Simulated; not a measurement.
# InPd2Y, a composed functional +U: a self-consistent calculation at fixed positions

Program: an electronic-structure code (development build), plane waves with its own PAW datasets. The cell is a known structure type with other elements put in, at an estimated volume. It was generated, and needn't be a real material.

## Input

Lengths are in Å, energies in eV and positions fractional. Keys for the starting density, mixing and convergence are left out.

```yaml
crystal:
  lattice:
    - [0.0, 3.296402, 3.296402]
    - [3.296402, 0.0, 3.296402]
    - [3.296402, 3.296402, 0.0]
  atoms:
    - { symbol: In, position: [0.5, 0.5, 0.5] }
    - { symbol: Pd, position: [0.25, 0.25, 0.25] }
    - { symbol: Pd, position: [0.75, 0.75, 0.75] }
    - { symbol: "Y", position: [0.0, 0.0, 0.0] }
kpoints:
  mp_grid: { grid: [5, 5, 5], shift: [0.0, 0.0, 0.0] }
magnetization:
  spin_polarized: false
scf:
  occupations: { method: fermi_dirac, width: 0.0413 }
  lower_state_search: "off"
hamiltonian:
  pseudopotentials: { kind: paw }
  xc: { exchange: r2scan, correlation: pbesol }
  hubbard:
    projectors: all-electron-ortho-atomic
    sites: [{ species: Pd, l: d, u_eff: 1.92 }]
basis:
  ecutwfc: 500
```

## Result

- Free energy: -23477.5011 eV per cell, -5869.3753 eV per atom (its zero depends on the PAW datasets)
- Energy extrapolated to zero smearing: -23477.4930 eV per cell
- Valence electrons: 60
- k-points at the start of the run: 10
- Spin: not polarised

Electrons near each atom are the smooth valence density's integral over a sphere (radii in Å: In 1.40, Pd 1.40, Y 1.40). The spheres may overlap, only waves up to 11 Å⁻¹ are summed, and the values aren't ionic charges.

| Atom | Electrons |
|---|---|
| In 1 | 11.64 |
| Pd 2 | 17.51 |
| Pd 3 | 17.51 |
| Y 4 | 9.01 |

Eigenvalues of the Hubbard occupation matrices (for one spin):

- Pd 2 4d: 0.94 0.94 0.94 0.94 0.94
- Pd 3 4d: 0.94 0.94 0.94 0.94 0.94

Long-wave Fourier components of the smooth valence density, as its integral over the cell times exp(-iG·r), in electrons:

| h k l | d, Å | Re | Im |
|---|---|---|---|
| 0 1 0 | 3.806 | -2.43 | 0.00 |
| 1 0 0 | 3.806 | -2.43 | 0.00 |
| 1 1 1 | 3.806 | -2.43 | 0.00 |
| 0 0 1 | 3.806 | -2.43 | 0.00 |
| 1 1 0 | 3.296 | -11.2 | 0.00 |
| 0 1 1 | 3.296 | -11.2 | 0.00 |
| 1 0 1 | 3.296 | -11.2 | 0.00 |
| 1 -1 0 | 2.331 | 27.8 | 0.00 |
| 1 2 1 | 2.331 | 27.8 | 0.00 |
| 2 1 1 | 2.331 | 27.8 | 0.00 |
| 0 1 -1 | 2.331 | 27.8 | 0.00 |
| 1 0 -1 | 2.331 | 27.8 | 0.00 |
| 1 1 2 | 2.331 | 27.8 | 0.00 |
| 0 2 1 | 1.988 | -1.91 | 0.00 |

This state isn't known to be the ground state.
